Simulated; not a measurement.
# KO3Mn, HSE06: a self-consistent calculation at fixed positions

Program: an electronic-structure code (development build), plane waves with its own PAW datasets. The cell is a known structure type with other elements put in, then strained and with its atoms displaced. It was generated, and needn't be a real material.

## Input

Lengths are in Å, energies in eV and positions fractional. Keys for the starting density, mixing and convergence are left out.

```yaml
crystal:
  lattice:
    - [3.940231, -0.028512, 0.01475]
    - [-0.028512, 3.933076, -0.002648]
    - [0.01475, -0.002648, 3.954864]
  atoms:
    - { symbol: K, position: [0.475608, 0.492056, 0.452722] }
    - { symbol: O, position: [0.47416, 0.995237, 0.008999] }
    - { symbol: O, position: [0.013442, 0.494591, 0.97178] }
    - { symbol: O, position: [0.985406, 0.972635, 0.484581] }
    - { symbol: Mn, position: [0.018105, 0.968308, 0.016632], spin: 4.5 }
kpoints:
  mp_grid: { grid: [3, 3, 3], shift: [0, 0, 0] }
magnetization:
  spin_polarized: true
scf:
  occupations: { method: fermi_dirac }
hamiltonian:
  pseudopotentials: { kind: paw }
  xc: hse06
basis:
  ecutwfc: 420
```

## Result

- Free energy: -7136.0000 eV per cell, -1427.2000 eV per atom (its zero depends on the PAW datasets)
- Energy extrapolated to zero smearing: -7135.9907 eV per cell
- Valence electrons: 42
- k-points at the start of the run: 14
- Spin: collinear
- Total spin moment of the cell: about 4.0 μB

Electrons near each atom are the smooth valence density's integral over a sphere (radii in Å: K 1.40, O 0.95, Mn 1.40). The spheres may overlap, only waves up to 11 Å⁻¹ are summed, and the values aren't ionic charges. The spin moments are the program's own, from other spheres that don't overlap.

| Atom | Electrons | Spin moment, μB |
|---|---|---|
| K 1 | 7.94 | 0.00 |
| O 2 | 5.60 | 0.46 |
| O 3 | 5.59 | 0.38 |
| O 4 | 5.60 | 0.37 |
| Mn 5 | 15.31 | 2.31 |

Long-wave Fourier components of the smooth valence density, as its integral over the cell times exp(-iG·r), in electrons:

| h k l | d, Å | Re | Im |
|---|---|---|---|
| 0 0 1 | 3.955 | 10.5 | -2.95 |
| 1 0 0 | 3.940 | 10.5 | -3.09 |
| 0 1 0 | 3.933 | 10.1 | 2.84 |
| 1 -1 0 | 2.804 | 9.70 | -2.96 |
| 1 0 1 | 2.802 | 9.52 | -0.97 |
| 0 1 -1 | 2.790 | 9.61 | 2.46 |
| 0 1 1 | 2.787 | 10.1 | 0.38 |
| 1 0 -1 | 2.781 | 10.0 | -2.77 |
| 1 1 0 | 2.764 | 9.86 | 2.25 |
| 1 -1 1 | 2.294 | -6.34 | -5.48 |
| 1 -1 -1 | 2.281 | -5.71 | -0.07 |
| 1 1 1 | 2.270 | -5.09 | -4.11 |
| 1 1 -1 | 2.261 | -5.65 | 1.28 |
| 0 0 2 | 1.977 | 18.0 | 1.32 |

This state isn't known to be the ground state.
